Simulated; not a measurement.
# AlRe2ClO4, a composed functional: a self-consistent calculation at fixed positions

Program: an electronic-structure code (development build), plane waves with its own PAW datasets. The cell is a known structure type with other elements put in, at an estimated volume. It was generated, and needn't be a real material.

## Input

Lengths are in Å, energies in eV and positions fractional. Keys for the starting density, mixing and convergence are left out.

```yaml
crystal:
  lattice:
    - [3.38745, 0.0, 0.0]
    - [0.0, 3.38745, 0.0]
    - [0.0, 0.0, 7.816045]
  atoms:
    - { symbol: Al, position: [0.0, 0.0, 0.0] }
    - { symbol: Re, position: [0.5, 0.5, 0.7182] }
    - { symbol: Re, position: [0.5, 0.5, 0.2818] }
    - { symbol: Cl, position: [0.0, 0.0, 0.5] }
    - { symbol: O, position: [0.5, 0.0, 0.842] }
    - { symbol: O, position: [0.0, 0.5, 0.842] }
    - { symbol: O, position: [0.5, 0.0, 0.158] }
    - { symbol: O, position: [0.0, 0.5, 0.158] }
kpoints:
  mp_grid: { grid: [5, 5, 3], shift: [0.0, 0.0, 0.0] }
magnetization:
  spin_polarized: false
scf:
  occupations: { method: fermi_dirac }
  lower_state_search: "off"
hamiltonian:
  pseudopotentials: { kind: paw }
  xc: { exchange: r2scan, correlation: pbesol }
basis:
  ecutwfc: 500
```

## Result

- Free energy: -25693.2830 eV per cell, -3211.6604 eV per atom (its zero depends on the PAW datasets)
- Energy extrapolated to zero smearing: -25693.2427 eV per cell
- Valence electrons: 64
- k-points at the start of the run: 12
- Spin: not polarised

Electrons near each atom are the smooth valence density's integral over a sphere (radii in Å: Al 1.40, Re 1.40, Cl 1.28, O 0.95). The spheres may overlap, only waves up to 11 Å⁻¹ are summed, and the values aren't ionic charges.

| Atom | Electrons |
|---|---|
| Al 1 | 2.63 |
| Re 2 | 14.18 |
| Re 3 | 14.18 |
| Cl 4 | 6.26 |
| O 5 | 5.93 |
| O 6 | 5.93 |
| O 7 | 5.93 |
| O 8 | 5.93 |

Long-wave Fourier components of the smooth valence density, as its integral over the cell times exp(-iG·r), in electrons:

| h k l | d, Å | Re | Im |
|---|---|---|---|
| 0 0 1 | 7.816 | 3.23 | 0.00 |
| 0 0 2 | 3.908 | -21.4 | 0.00 |
| 0 1 0 | 3.387 | -13.7 | 0.00 |
| 1 0 0 | 3.387 | -13.7 | 0.00 |
| 0 1 1 | 3.108 | 0.27 | 0.00 |
| 0 1 -1 | 3.108 | 0.27 | 0.00 |
| 1 0 1 | 3.108 | 0.27 | 0.00 |
| 1 0 -1 | 3.108 | 0.27 | 0.00 |
| 0 0 3 | 2.605 | -11.0 | 0.00 |
| 0 1 2 | 2.560 | 15.3 | 0.00 |
| 0 1 -2 | 2.560 | 15.3 | 0.00 |
| 1 0 2 | 2.560 | 15.3 | 0.00 |
| 1 0 -2 | 2.560 | 15.3 | 0.00 |
| 1 1 1 | 2.290 | -12.5 | 0.00 |

This state isn't known to be the ground state.
